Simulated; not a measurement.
# Pt3Yb3Cr3, r2SCAN: a self-consistent calculation at fixed positions

Program: an electronic-structure code (development build), plane waves with its own PAW datasets. The cell is a known structure type with other elements put in, at an estimated volume. It was generated, and needn't be a real material.

## Input

Lengths are in Å, energies in eV and positions fractional. Keys for the starting density, mixing and convergence are left out.

```yaml
crystal:
  lattice:
    - [7.05207, 0.0, 0.0]
    - [-3.526035, 6.107276, 0.0]
    - [0.0, 0.0, 3.865179]
  atoms:
    - { symbol: Pt, position: [0.0, 0.0, 0.0] }
    - { symbol: Yb, position: [0.41444, 0.0, 0.0] }
    - { symbol: Yb, position: [0.58556, 0.58556, 0.0] }
    - { symbol: Yb, position: [0.0, 0.41444, 0.0] }
    - { symbol: Cr, position: [0.7612, 0.0, 0.5] }
    - { symbol: Cr, position: [0.2388, 0.2388, 0.5] }
    - { symbol: Cr, position: [0.0, 0.7612, 0.5] }
    - { symbol: Pt, position: [0.6667, 0.3333, 0.5] }
    - { symbol: Pt, position: [0.3333, 0.6667, 0.5] }
kpoints:
  mp_grid: { grid: [3, 3, 5], shift: [0.0, 0.0, 0.0] }
magnetization:
  spin_polarized: false
scf:
  occupations: { method: fermi_dirac }
  lower_state_search: standard
hamiltonian:
  pseudopotentials: { kind: paw }
  xc: r2scan
basis:
  ecutwfc: 500
```

## Result

- Free energy: -89176.6539 eV per cell, -9908.5171 eV per atom (its zero depends on the PAW datasets)
- Energy extrapolated to zero smearing: -89176.3065 eV per cell
- Valence electrons: 168
- k-points at the start of the run: 12
- Spin: not polarised

Electrons near each atom are the smooth valence density's integral over a sphere (radii in Å: Pt 1.40, Yb 1.40, Cr 1.40). The spheres may overlap, only waves up to 11 Å⁻¹ are summed, and the values aren't ionic charges.

| Atom | Electrons |
|---|---|
| Pt 1 | 17.27 |
| Yb 2 | 22.17 |
| Yb 3 | 22.17 |
| Yb 4 | 22.17 |
| Cr 5 | 13.30 |
| Cr 6 | 13.30 |
| Cr 7 | 13.30 |
| Pt 8 | 17.17 |
| Pt 9 | 17.17 |

Long-wave Fourier components of the smooth valence density, as its integral over the cell times exp(-iG·r), in electrons:

| h k l | d, Å | Re | Im |
|---|---|---|---|
| 0 1 0 | 6.107 | -1.13 | 0.00 |
| 1 0 0 | 6.107 | -1.13 | 0.00 |
| 1 -1 0 | 6.107 | -1.15 | 0.00 |
| 0 0 1 | 3.865 | 10.2 | 0.00 |
| 1 1 0 | 3.526 | 6.21 | -15.1 |
| 1 -2 0 | 3.526 | 6.21 | -15.1 |
| 2 -1 0 | 3.526 | 6.21 | 15.1 |
| 0 1 1 | 3.266 | -0.20 | 0.00 |
| 0 1 -1 | 3.266 | -0.20 | 0.00 |
| 1 0 1 | 3.266 | -0.20 | 0.00 |
| 1 0 -1 | 3.266 | -0.20 | 0.00 |
| 1 -1 1 | 3.266 | -0.19 | 0.00 |
| 1 -1 -1 | 3.266 | -0.19 | 0.00 |
| 0 2 0 | 3.054 | 23.1 | 0.00 |

This state isn't known to be the ground state.
